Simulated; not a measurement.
# Hg2Pd2, a composed functional: a self-consistent calculation at fixed positions

Program: an electronic-structure code (development build), plane waves with its own PAW datasets. The cell matches entry 1537801 of the Crystallography Open Database, at 1.018 times its volume per atom.

## Input

Lengths are in Å, energies in eV and positions fractional. Keys for the starting density, mixing and convergence are left out.

```yaml
crystal:
  lattice:
    - [4.31113948, 0.0, 0.0]
    - [0.0, 4.31113948, 0.0]
    - [0.0, 0.0, 3.71452204]
  atoms:
    - { symbol: Hg, position: [0.0, 0.0, 0.0] }
    - { symbol: Pd, position: [0.0, 0.5, 0.5] }
    - { symbol: Pd, position: [0.5, 0.0, 0.5] }
    - { symbol: Hg, position: [0.5, 0.5, 0.0] }
kpoints:
  mp_grid: { grid: [4, 4, 5], shift: [0.0, 0.0, 0.5] }
magnetization:
  spin_polarized: false
scf:
  occupations: { method: fermi_dirac, width: 0.0309 }
  lower_state_search: "off"
hamiltonian:
  pseudopotentials: { kind: paw }
  xc: { exchange: r2scan, correlation: pbesol }
basis:
  ecutwfc: 500
```

## Result

- Free energy: -41673.2506 eV per cell, -10418.3126 eV per atom (its zero depends on the PAW datasets)
- Energy extrapolated to zero smearing: -41673.2484 eV per cell
- Valence electrons: 76
- k-points at the start of the run: 18
- Spin: not polarised

Electrons near each atom are the smooth valence density's integral over a sphere (radii in Å: Hg 1.40, Pd 1.40). The spheres may overlap, only waves up to 11 Å⁻¹ are summed, and the values aren't ionic charges.

| Atom | Electrons |
|---|---|
| Hg 1 | 18.71 |
| Pd 2 | 17.30 |
| Pd 3 | 17.30 |
| Hg 4 | 18.71 |

Long-wave Fourier components of the smooth valence density, as its integral over the cell times exp(-iG·r), in electrons:

| h k l | d, Å | Re | Im |
|---|---|---|---|
| 0 0 1 | 3.715 | 2.05 | 0.00 |
| 1 1 0 | 3.048 | 1.66 | 0.00 |
| 1 -1 0 | 3.048 | 1.66 | 0.00 |
| 1 1 1 | 2.357 | 38.1 | 0.00 |
| 1 1 -1 | 2.357 | 38.1 | 0.00 |
| 1 -1 1 | 2.357 | 38.1 | 0.00 |
| 1 -1 -1 | 2.357 | 38.1 | 0.00 |
| 0 2 0 | 2.156 | 34.0 | 0.00 |
| 2 0 0 | 2.156 | 34.0 | 0.00 |
| 0 2 1 | 1.864 | 0.52 | 0.00 |
| 0 2 -1 | 1.864 | 0.52 | 0.00 |
| 2 0 1 | 1.864 | 0.52 | 0.00 |
| 2 0 -1 | 1.864 | 0.52 | 0.00 |
| 0 0 2 | 1.857 | 27.0 | 0.00 |

This state isn't known to be the ground state.
